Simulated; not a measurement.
# Y2P2, revPBE: a self-consistent calculation at fixed positions

Program: an electronic-structure code (development build), plane waves with its own PAW datasets. The cell is strained, with displaced atoms. It was generated, and needn't be a real material.

## Input

Lengths are in Å, energies in eV and positions fractional. Keys for the starting density, mixing and convergence are left out.

```yaml
crystal:
  lattice:
    - [-2.848686, -0.019165, 2.888661]
    - [2.815534, 0.00424, 2.855508]
    - [0.023405, 5.690506, -0.014925]
  atoms:
    - { symbol: "Y", position: [0.035205, 0.022668, 0.50786] }
    - { symbol: "Y", position: [0.526147, 0.476371, 0.002839] }
    - { symbol: P, position: [0.023185, 0.001012, 0.028666] }
    - { symbol: P, position: [0.504376, 0.625115, 0.566991] }
kpoints:
  mp_grid: { grid: [5, 5, 3], shift: [0.0, 0.0, 0.0] }
magnetization:
  spin_polarized: false
scf:
  occupations: { method: fermi_dirac, width: 0.0168 }
  lower_state_search: "off"
hamiltonian:
  pseudopotentials: { kind: paw }
  xc: revpbe
basis:
  ecutwfc: 420
```

## Result

- Free energy: -9228.6687 eV per cell, -2307.1672 eV per atom (its zero depends on the PAW datasets)
- Energy extrapolated to zero smearing: -9228.6687 eV per cell
- Valence electrons: 32
- k-points at the start of the run: 38
- Spin: not polarised

Electrons near each atom are the smooth valence density's integral over a sphere (radii in Å: Y 1.40, P 1.39). The spheres may overlap, only waves up to 11 Å⁻¹ are summed, and the values aren't ionic charges.

| Atom | Electrons |
|---|---|
| Y 1 | 8.95 |
| Y 2 | 8.90 |
| P 3 | 4.63 |
| P 4 | 4.72 |

Long-wave Fourier components of the smooth valence density, as its integral over the cell times exp(-iG·r), in electrons:

| h k l | d, Å | Re | Im |
|---|---|---|---|
| 0 0 1 | 5.690 | 0.30 | 1.18 |
| 1 0 0 | 4.056 | -0.10 | -0.76 |
| 0 1 0 | 4.010 | 0.90 | 0.12 |
| 1 0 -1 | 3.318 | -7.13 | 2.85 |
| 1 0 1 | 3.288 | -7.12 | 0.89 |
| 0 1 1 | 3.281 | -8.45 | -2.26 |
| 0 1 -1 | 3.274 | -7.15 | -0.84 |
| 1 1 0 | 2.872 | 12.5 | -3.38 |
| 0 0 2 | 2.845 | 12.4 | -2.52 |
| 1 -1 0 | 2.832 | 12.2 | -0.93 |
| 1 1 -1 | 2.569 | 0.27 | 1.81 |
| 1 1 1 | 2.559 | 1.08 | 2.33 |
| 1 -1 -1 | 2.544 | 0.56 | -2.14 |
| 1 -1 1 | 2.527 | -0.16 | -1.55 |

This state isn't known to be the ground state.
